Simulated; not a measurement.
# Ru2Sn8Zn2, PBE: a self-consistent calculation at fixed positions

Program: an electronic-structure code (development build), plane waves with its own PAW datasets. The cell is a known structure type with other elements put in, then strained and with its atoms displaced. It was generated, and needn't be a real material.

## Input

Lengths are in Å, energies in eV and positions fractional. Keys for the starting density, mixing and convergence are left out.

```yaml
crystal:
  lattice:
    - [0.160025, 6.900658, -0.005154]
    - [6.66201, 0.160025, 0.074698]
    - [3.349123, 3.534612, -5.53795]
  atoms:
    - { symbol: Ru, position: [0.251689, 0.26736, 0.496774] }
    - { symbol: Ru, position: [0.746882, 0.750181, 0.512572] }
    - { symbol: Sn, position: [0.69708, 0.522614, 0.274253] }
    - { symbol: Sn, position: [0.526948, 0.009366, 0.273273] }
    - { symbol: Sn, position: [0.011025, 0.196688, 0.295102] }
    - { symbol: Sn, position: [0.229384, 0.725913, 0.266586] }
    - { symbol: Sn, position: [0.785874, 0.3034, 0.729614] }
    - { symbol: Sn, position: [0.986663, 0.790738, 0.722747] }
    - { symbol: Sn, position: [0.481899, 0.983634, 0.725681] }
    - { symbol: Sn, position: [0.289266, 0.502933, 0.725696] }
    - { symbol: Zn, position: [0.99681, 0.01255, 0.005829] }
    - { symbol: Zn, position: [0.494155, 0.496265, 0.998158] }
kpoints:
  mp_grid: { grid: [3, 3, 3], shift: [0.5, 0.5, 0.5] }
magnetization:
  spin_polarized: false
scf:
  occupations: { method: fermi_dirac }
  lower_state_search: "off"
hamiltonian:
  pseudopotentials: { kind: paw }
  xc: pbe
basis:
  ecutwfc: 420
```

## Result

- Free energy: -66589.9669 eV per cell, -5549.1639 eV per atom (its zero depends on the PAW datasets)
- Energy extrapolated to zero smearing: -66589.9207 eV per cell
- Valence electrons: 168
- k-points at the start of the run: 14
- Spin: not polarised

Electrons near each atom are the smooth valence density's integral over a sphere (radii in Å: Ru 1.40, Sn 1.40, Zn 1.40). The spheres may overlap, only waves up to 11 Å⁻¹ are summed, and the values aren't ionic charges.

| Atom | Electrons |
|---|---|
| Ru 1 | 15.06 |
| Ru 2 | 15.15 |
| Sn 3 | 12.26 |
| Sn 4 | 12.31 |
| Sn 5 | 12.27 |
| Sn 6 | 12.30 |
| Sn 7 | 12.29 |
| Sn 8 | 12.31 |
| Sn 9 | 12.29 |
| Sn 10 | 12.31 |
| Zn 11 | 11.17 |
| Zn 12 | 11.25 |

Long-wave Fourier components of the smooth valence density, as its integral over the cell times exp(-iG·r), in electrons:

| h k l | d, Å | Re | Im |
|---|---|---|---|
| 1 0 1 | 5.869 | -1.43 | 1.35 |
| 1 0 0 | 5.857 | -2.82 | 0.15 |
| 0 1 0 | 5.771 | -0.29 | 2.16 |
| 0 1 1 | 5.658 | -0.51 | -3.59 |
| 0 0 1 | 5.572 | -21.1 | 0.79 |
| 1 1 1 | 4.906 | 17.1 | -2.18 |
| 1 -1 0 | 4.679 | 17.9 | 3.46 |
| 1 1 0 | 3.709 | 2.89 | -1.10 |
| 1 1 2 | 3.655 | -0.27 | 3.84 |
| 1 -1 1 | 3.614 | 0.55 | -3.48 |
| 1 -1 -1 | 3.553 | -3.52 | 0.75 |
| 2 0 1 | 3.447 | 13.8 | 0.75 |
| 0 2 1 | 3.328 | 15.8 | -2.70 |
| 0 1 -1 | 3.275 | 1.37 | 2.43 |

This state isn't known to be the ground state.
